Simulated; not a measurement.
# Sb2CaMg2, a composed functional: a self-consistent calculation at fixed positions

Program: an electronic-structure code (development build), plane waves with its own PAW datasets. The cell is a known structure type with other elements put in, at an estimated volume. It was generated, and needn't be a real material.

## Input

Lengths are in Å, energies in eV and positions fractional. Keys for the starting density, mixing and convergence are left out.

```yaml
crystal:
  lattice:
    - [4.642833, 0.0, 0.0]
    - [-2.321416, 4.020813, 0.0]
    - [0.0, 0.0, 7.528378]
  atoms:
    - { symbol: Sb, position: [0.6667, 0.3333, 0.24529] }
    - { symbol: Sb, position: [0.3333, 0.6667, 0.75471] }
    - { symbol: Ca, position: [0.0, 0.0, 0.0] }
    - { symbol: Mg, position: [0.6667, 0.3333, 0.6317] }
    - { symbol: Mg, position: [0.3333, 0.6667, 0.3683] }
kpoints:
  mp_grid: { grid: [5, 5, 3], shift: [0.0, 0.0, 0.0] }
magnetization:
  spin_polarized: false
scf:
  occupations: { method: fermi_dirac }
  lower_state_search: "off"
hamiltonian:
  pseudopotentials: { kind: paw }
  xc: { exchange: { rpbe: 0.29, slater: 0.71 }, correlation: lda }
basis:
  ecutwfc: 420
```

## Result

- Free energy: -18418.1060 eV per cell, -3683.6212 eV per atom (its zero depends on the PAW datasets)
- Energy extrapolated to zero smearing: -18418.1055 eV per cell
- Valence electrons: 60
- k-points at the start of the run: 24
- Spin: not polarised

Electrons near each atom are the smooth valence density's integral over a sphere (radii in Å: Sb 1.40, Ca 1.40, Mg 1.40). The spheres may overlap, only waves up to 11 Å⁻¹ are summed, and the values aren't ionic charges.

| Atom | Electrons |
|---|---|
| Sb 1 | 13.32 |
| Sb 2 | 13.32 |
| Ca 3 | 8.39 |
| Mg 4 | 8.92 |
| Mg 5 | 8.92 |

Long-wave Fourier components of the smooth valence density, as its integral over the cell times exp(-iG·r), in electrons:

| h k l | d, Å | Re | Im |
|---|---|---|---|
| 0 0 1 | 7.528 | -2.88 | 0.00 |
| 0 1 0 | 4.021 | -12.1 | 0.00 |
| 1 0 0 | 4.021 | -12.1 | 0.00 |
| 1 -1 0 | 4.021 | -12.1 | 0.00 |
| 0 0 2 | 3.764 | -15.9 | 0.00 |
| 0 1 1 | 3.547 | 3.16 | 0.00 |
| 0 1 -1 | 3.547 | 19.1 | 0.00 |
| 1 0 1 | 3.547 | 19.1 | 0.00 |
| 1 0 -1 | 3.547 | 3.16 | 0.00 |
| 1 -1 1 | 3.547 | 3.17 | 0.00 |
| 1 -1 -1 | 3.547 | 19.1 | 0.00 |
| 0 1 2 | 2.748 | 1.41 | 0.00 |
| 0 1 -2 | 2.748 | 26.5 | 0.00 |
| 1 0 2 | 2.748 | 26.5 | 0.00 |

This state isn't known to be the ground state.
